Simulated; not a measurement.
# I8AuPd3, a composed functional +U: a self-consistent calculation at fixed positions

Program: an electronic-structure code (development build), plane waves with its own PAW datasets. The cell is a crystal's, with a point defect. It was generated, and needn't be a real material.

## Input

Lengths are in Å, energies in eV and positions fractional. Keys for the starting density, mixing and convergence are left out.

```yaml
crystal:
  lattice:
    - [6.642471, -0.040445, -0.034984]
    - [-0.051992, 8.690335, -0.016293]
    - [-1.627309, -0.00296, 6.648999]
  atoms:
    - { symbol: I, position: [0.012445, 0.08615, 0.276847] }
    - { symbol: I, position: [0.958303, 0.578068, 0.245611] }
    - { symbol: I, position: [0.969417, 0.907237, 0.751143] }
    - { symbol: I, position: [0.01375, 0.424154, 0.73864] }
    - { symbol: I, position: [0.525699, 0.34558, 0.249059] }
    - { symbol: I, position: [0.467602, 0.842878, 0.21544] }
    - { symbol: I, position: [0.475571, 0.650946, 0.720733] }
    - { symbol: I, position: [0.545711, 0.158814, 0.74401] }
    - { symbol: Au, position: [0.226843, 0.640295, 0.010389] }
    - { symbol: Pd, position: [0.756215, 0.139947, 0.484036] }
    - { symbol: Pd, position: [0.775497, 0.362251, 0.008465] }
    - { symbol: Pd, position: [0.255869, 0.901137, 0.491386] }
kpoints:
  mp_grid: { grid: [3, 2, 3], shift: [0.0, 0.5, 0.5] }
magnetization:
  spin_polarized: false
scf:
  occupations: { method: fermi_dirac }
  lower_state_search: "off"
hamiltonian:
  pseudopotentials: { kind: paw }
  xc: { exchange: b88, correlation: lyp }
  hubbard: { projectors: atomic, sites: [{ species: Pd, l: d, u_eff: 1.35 }] }
basis:
  ecutwfc: 420
```

## Result

- Free energy: -94384.0825 eV per cell, -7865.3402 eV per atom (its zero depends on the PAW datasets)
- Energy extrapolated to zero smearing: -94383.9992 eV per cell
- Valence electrons: 209
- k-points at the start of the run: 9
- Spin: not polarised

Electrons near each atom are the smooth valence density's integral over a sphere (radii in Å: I 1.40, Au 1.40, Pd 1.40). The spheres may overlap, only waves up to 11 Å⁻¹ are summed, and the values aren't ionic charges.

| Atom | Electrons |
|---|---|
| I 1 | 15.18 |
| I 2 | 15.11 |
| I 3 | 15.04 |
| I 4 | 15.07 |
| I 5 | 15.10 |
| I 6 | 15.14 |
| I 7 | 15.05 |
| I 8 | 15.13 |
| Au 9 | 17.87 |
| Pd 10 | 17.38 |
| Pd 11 | 17.31 |
| Pd 12 | 17.24 |

Eigenvalues of the Hubbard occupation matrices (for one spin):

- Pd 10 4d: 0.82 0.97 0.99 0.99 1.00
- Pd 11 4d: 0.82 0.97 0.99 0.99 0.99
- Pd 12 4d: 0.81 0.97 0.99 0.99 0.99

Long-wave Fourier components of the smooth valence density, as its integral over the cell times exp(-iG·r), in electrons:

| h k l | d, Å | Re | Im |
|---|---|---|---|
| 0 1 0 | 8.690 | 0.21 | -1.92 |
| 0 0 1 | 6.640 | -2.31 | -4.14 |
| 1 0 0 | 6.443 | 5.47 | 4.85 |
| 1 0 -1 | 5.314 | 2.71 | -0.71 |
| 0 1 -1 | 5.286 | -39.0 | 6.88 |
| 0 1 1 | 5.266 | -42.9 | 5.38 |
| 1 -1 0 | 5.207 | -52.3 | -2.23 |
| 1 1 0 | 5.145 | 46.2 | -3.34 |
| 1 -1 -1 | 4.548 | 0.87 | -1.21 |
| 1 1 -1 | 4.519 | 10.3 | 6.01 |
| 0 2 0 | 4.345 | 3.41 | -0.66 |
| 1 0 1 | 4.148 | 1.04 | -0.08 |
| 1 -1 1 | 3.759 | -18.2 | 1.79 |
| 1 1 1 | 3.728 | -16.3 | 1.30 |

This state isn't known to be the ground state.
